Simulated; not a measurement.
# Ge4La4, PBE0: a self-consistent calculation at fixed positions

Program: an electronic-structure code (development build), plane waves with its own PAW datasets. The cell is a crystal's, with a point defect. It was generated, and needn't be a real material.

## Input

Lengths are in Å, energies in eV and positions fractional. Keys for the starting density, mixing and convergence are left out.

```yaml
crystal:
  lattice:
    - [4.661159, -0.045491, 0.047984]
    - [2.399261, -6.989209, 0.0416]
    - [-0.070992, 0.017255, -6.978317]
  atoms:
    - { symbol: Ge, position: [0.410085, 0.211235, 0.454131] }
    - { symbol: La, position: [0.603205, 0.7772, 0.935753] }
    - { symbol: Ge, position: [0.587195, 0.795309, 0.534351] }
    - { symbol: Ge, position: [0.429307, 0.172907, 0.043883] }
    - { symbol: La, position: [0.057292, 0.890838, 0.247365] }
    - { symbol: La, position: [0.926056, 0.114871, 0.753171] }
    - { symbol: La, position: [0.26386, 0.529118, 0.732994] }
    - { symbol: Ge, position: [0.790335, 0.45043, 0.247757] }
kpoints:
  mp_grid: { grid: [3, 2, 2], shift: [0, 0, 0] }
magnetization:
  spin_polarized: false
scf:
  occupations: { method: fermi_dirac }
hamiltonian:
  pseudopotentials: { kind: paw }
  xc: pbe0
basis:
  ecutwfc: 420
```

## Result

The hybrid ran on the mesh above. Its free energy and density were then corrected to a 4×3×3 mesh, by adding the change that a PBE run showed between the two meshes.

- Free energy: -42198.4791 eV per cell, -5274.8099 eV per atom (its zero depends on the PAW datasets)
- Valence electrons: 100
- k-points at the start of the run: 8
- Spin: not polarised

Electrons near each atom are the smooth valence density's integral over a sphere (radii in Å: Ge 1.40, La 1.40). The spheres may overlap, only waves up to 11 Å⁻¹ are summed, and the values aren't ionic charges.

| Atom | Electrons |
|---|---|
| Ge 1 | 12.76 |
| La 2 | 8.45 |
| Ge 3 | 12.93 |
| Ge 4 | 12.89 |
| La 5 | 8.18 |
| La 6 | 8.20 |
| La 7 | 8.25 |
| Ge 8 | 12.46 |

Long-wave Fourier components of the smooth valence density, as its integral over the cell times exp(-iG·r), in electrons:

| h k l | d, Å | Re | Im |
|---|---|---|---|
| 0 0 1 | 6.977 | -4.81 | -4.98 |
| 0 1 0 | 6.965 | 6.84 | -5.38 |
| 0 1 -1 | 4.941 | 8.51 | -7.03 |
| 0 1 1 | 4.918 | -5.89 | -0.90 |
| 1 1 0 | 4.445 | -16.1 | -2.09 |
| 1 0 0 | 4.393 | -21.1 | 4.14 |
| 1 1 -1 | 3.785 | 9.33 | -0.11 |
| 1 0 -1 | 3.748 | -1.37 | 1.12 |
| 1 1 1 | 3.714 | -2.54 | 4.35 |
| 1 0 1 | 3.688 | 10.7 | -2.60 |
| 0 0 2 | 3.489 | 5.73 | -1.93 |
| 0 2 0 | 3.483 | -14.0 | -1.90 |
| 1 2 0 | 3.322 | 13.1 | 11.4 |
| 1 -1 0 | 3.257 | 5.65 | -9.62 |

This state isn't known to be the ground state.
